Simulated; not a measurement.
# CaSb2As6, PBE: a self-consistent calculation at fixed positions

Program: an electronic-structure code (development build), plane waves with its own PAW datasets. The cell is a known structure type with other elements put in, then strained and with its atoms displaced. It was generated, and needn't be a real material.

## Input

Lengths are in Å, energies in eV and positions fractional. Keys for the starting density, mixing and convergence are left out.

```yaml
crystal:
  lattice:
    - [6.291577, 0.03093, -0.02276]
    - [-3.119003, 5.320566, 0.040953]
    - [-0.021811, 0.032725, 5.990712]
  atoms:
    - { symbol: Ca, position: [0.002072, 0.987549, 0.993447] }
    - { symbol: Sb, position: [0.324665, 0.677466, 0.511086] }
    - { symbol: Sb, position: [0.655837, 0.33398, 0.501286] }
    - { symbol: As, position: [0.387215, 0.994775, 0.307576] }
    - { symbol: As, position: [0.990183, 0.362751, 0.282426] }
    - { symbol: As, position: [0.593785, 0.617725, 0.292935] }
    - { symbol: As, position: [0.012233, 0.626779, 0.703122] }
    - { symbol: As, position: [0.60898, 0.984695, 0.692683] }
    - { symbol: As, position: [0.386835, 0.386598, 0.712002] }
kpoints:
  mp_grid: { grid: [4, 4, 3], shift: [0.0, 0.0, 0.0] }
magnetization:
  spin_polarized: false
scf:
  occupations: { method: cold, width: 0.0692 }
  lower_state_search: "off"
hamiltonian:
  pseudopotentials: { kind: paw }
  xc: pbe
basis:
  ecutwfc: 420
```

## Result

- Free energy: -43905.0369 eV per cell, -4878.3374 eV per atom (its zero depends on the PAW datasets)
- Energy extrapolated to zero smearing: -43905.0373 eV per cell
- Valence electrons: 130
- k-points at the start of the run: 26
- Spin: not polarised

Electrons near each atom are the smooth valence density's integral over a sphere (radii in Å: Ca 1.40, Sb 1.40, As 1.40). The spheres may overlap, only waves up to 11 Å⁻¹ are summed, and the values aren't ionic charges.

| Atom | Electrons |
|---|---|
| Ca 1 | 8.46 |
| Sb 2 | 14.61 |
| Sb 3 | 14.21 |
| As 4 | 14.72 |
| As 5 | 14.23 |
| As 6 | 14.40 |
| As 7 | 14.58 |
| As 8 | 14.67 |
| As 9 | 14.47 |

Long-wave Fourier components of the smooth valence density, as its integral over the cell times exp(-iG·r), in electrons:

| h k l | d, Å | Re | Im |
|---|---|---|---|
| 0 0 1 | 5.990 | -39.9 | 1.17 |
| 1 0 0 | 5.443 | -19.2 | -2.59 |
| 1 -1 0 | 5.396 | -17.2 | 1.75 |
| 0 1 0 | 5.336 | -14.7 | 2.40 |
| 1 -1 -1 | 4.033 | 20.2 | -0.08 |
| 1 0 -1 | 4.030 | 21.2 | 0.62 |
| 1 0 1 | 4.027 | 24.8 | 1.06 |
| 0 1 1 | 4.006 | 13.9 | -2.08 |
| 1 -1 1 | 3.986 | 24.7 | 0.59 |
| 0 1 -1 | 3.963 | 19.9 | -0.48 |
| 2 -1 0 | 3.146 | -6.38 | 0.57 |
| 1 1 0 | 3.110 | -1.12 | -0.52 |
| 1 -2 0 | 3.083 | -5.84 | 2.02 |
| 0 0 2 | 2.995 | -26.9 | -1.96 |

This state isn't known to be the ground state.
